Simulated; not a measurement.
# Al2N2, PBE0: a self-consistent calculation at fixed positions

Program: an electronic-structure code (development build), plane waves with its own PAW datasets. The cell is strained, with displaced atoms. It was generated, and needn't be a real material.

## Input

Lengths are in Å, energies in eV and positions fractional. Keys for the starting density, mixing and convergence are left out.

```yaml
crystal:
  lattice:
    - [-2.031226, 3.946507, 2.038817]
    - [1.971132, -0.058538, 2.095801]
    - [1.852093, 1.853436, 0.060501]
  atoms:
    - { symbol: Al, position: [0.002246, 0.986446, 0.018773] }
    - { symbol: Al, position: [0.486837, 0.501186, 0.009464] }
    - { symbol: "N", position: [0.263067, 0.744437, 0.440429] }
    - { symbol: "N", position: [0.764176, 0.268028, 0.437336] }
kpoints:
  mp_grid: { grid: [2, 5, 5], shift: [0, 0, 0] }
magnetization:
  spin_polarized: false
scf:
  occupations: { method: fermi_dirac }
hamiltonian:
  pseudopotentials: { kind: paw }
  xc: pbe0
basis:
  ecutwfc: 420
```

## Result

The hybrid ran on the mesh above. Its free energy and density were then corrected to a 4×7×8 mesh, by adding the change that a PBE run showed between the two meshes.

- Free energy: -1848.2072 eV per cell, -462.0518 eV per atom (its zero depends on the PAW datasets)
- Valence electrons: 16
- k-points at the start of the run: 26
- Spin: not polarised

Electrons near each atom are the smooth valence density's integral over a sphere (radii in Å: Al 1.40, N 1.02). The spheres may overlap, only waves up to 11 Å⁻¹ are summed, and the values aren't ionic charges.

| Atom | Electrons |
|---|---|
| Al 1 | 4.01 |
| Al 2 | 4.07 |
| N 3 | 5.43 |
| N 4 | 5.33 |

Long-wave Fourier components of the smooth valence density, as its integral over the cell times exp(-iG·r), in electrons:

| h k l | d, Å | Re | Im |
|---|---|---|---|
| 1 0 0 | 4.616 | 0.04 | -0.11 |
| 0 1 0 | 2.480 | -0.46 | 0.06 |
| 1 -1 0 | 2.351 | -5.49 | 0.28 |
| 0 1 1 | 2.311 | 0.36 | 0.11 |
| 2 0 0 | 2.308 | -5.31 | 1.00 |
| 1 0 1 | 2.265 | 0.02 | 0.02 |
| 1 1 1 | 2.252 | -5.06 | -1.42 |
| 0 0 1 | 2.164 | -4.62 | -1.95 |
| 1 1 0 | 2.050 | 4.43 | -0.57 |
| 2 0 1 | 1.923 | 3.69 | 0.86 |
| 1 -1 -1 | 1.921 | 3.36 | -1.71 |
| 2 -1 0 | 1.847 | 0.27 | 0.02 |
| 2 1 1 | 1.822 | -0.28 | 0.00 |
| 1 0 -1 | 1.751 | -0.02 | 0.06 |

This state isn't known to be the ground state.
